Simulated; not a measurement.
# Os2O2I2, HSE06: a self-consistent calculation at fixed positions

Program: an electronic-structure code (development build), plane waves with its own PAW datasets. The cell is a known structure type with other elements put in, at an estimated volume. It was generated, and needn't be a real material.

## Input

Lengths are in Å, energies in eV and positions fractional. Keys for the starting density, mixing and convergence are left out.

```yaml
crystal:
  lattice:
    - [4.073307, 0.0, 0.0]
    - [0.0, 3.647093, 0.0]
    - [0.0, 0.0, 9.090758]
  atoms:
    - { symbol: Os, position: [0.25, 0.25, 0.104], spin: 2.0 }
    - { symbol: Os, position: [0.75, 0.75, 0.896], spin: -2.0 }
    - { symbol: O, position: [0.25, 0.75, 0.963] }
    - { symbol: O, position: [0.75, 0.25, 0.037] }
    - { symbol: I, position: [0.25, 0.75, 0.328] }
    - { symbol: I, position: [0.75, 0.25, 0.672] }
kpoints:
  mp_grid: { grid: [5, 5, 2], shift: [0, 0, 0] }
magnetization:
  spin_polarized: true
scf:
  occupations: { method: fermi_dirac, width: 0.0602 }
hamiltonian:
  pseudopotentials: { kind: paw }
  xc: hse06
basis:
  ecutwfc: 420
```

## Result

- Free energy: -38935.2175 eV per cell, -6489.2029 eV per atom (its zero depends on the PAW datasets)
- Energy extrapolated to zero smearing: -38935.2175 eV per cell
- Valence electrons: 78
- k-points at the start of the run: 18
- Spin: collinear
- Total spin moment of the cell: about 0.0 μB

Electrons near each atom are the smooth valence density's integral over a sphere (radii in Å: Os 1.40, O 0.95, I 1.40). The spheres may overlap, only waves up to 11 Å⁻¹ are summed, and the values aren't ionic charges. The spin moments are the program's own, from other spheres that don't overlap.

| Atom | Electrons | Spin moment, μB |
|---|---|---|
| Os 1 | 14.58 | 0.61 |
| Os 2 | 14.58 | -0.61 |
| O 3 | 5.67 | -0.04 |
| O 4 | 5.67 | 0.04 |
| I 5 | 15.13 | 0.01 |
| I 6 | 15.13 | -0.01 |

Long-wave Fourier components of the smooth valence density, as its integral over the cell times exp(-iG·r), in electrons:

| h k l | d, Å | Re | Im |
|---|---|---|---|
| 0 0 1 | 9.091 | 20.0 | 0.00 |
| 0 0 2 | 4.545 | 0.86 | 0.00 |
| 1 0 1 | 3.717 | -31.7 | 0.00 |
| 1 0 -1 | 3.717 | 31.7 | 0.00 |
| 0 1 1 | 3.385 | 5.34 | 0.00 |
| 0 1 -1 | 3.385 | -5.34 | 0.00 |
| 1 0 2 | 3.034 | 3.18 | 0.00 |
| 1 0 -2 | 3.034 | -3.18 | 0.00 |
| 0 0 3 | 3.030 | 20.1 | 0.00 |
| 0 1 2 | 2.845 | -36.2 | 0.00 |
| 0 1 -2 | 2.845 | 36.2 | 0.00 |
| 1 1 0 | 2.717 | 10.4 | 0.00 |
| 1 -1 0 | 2.717 | -10.4 | 0.00 |
| 1 1 1 | 2.603 | -12.7 | 0.00 |

This state isn't known to be the ground state.
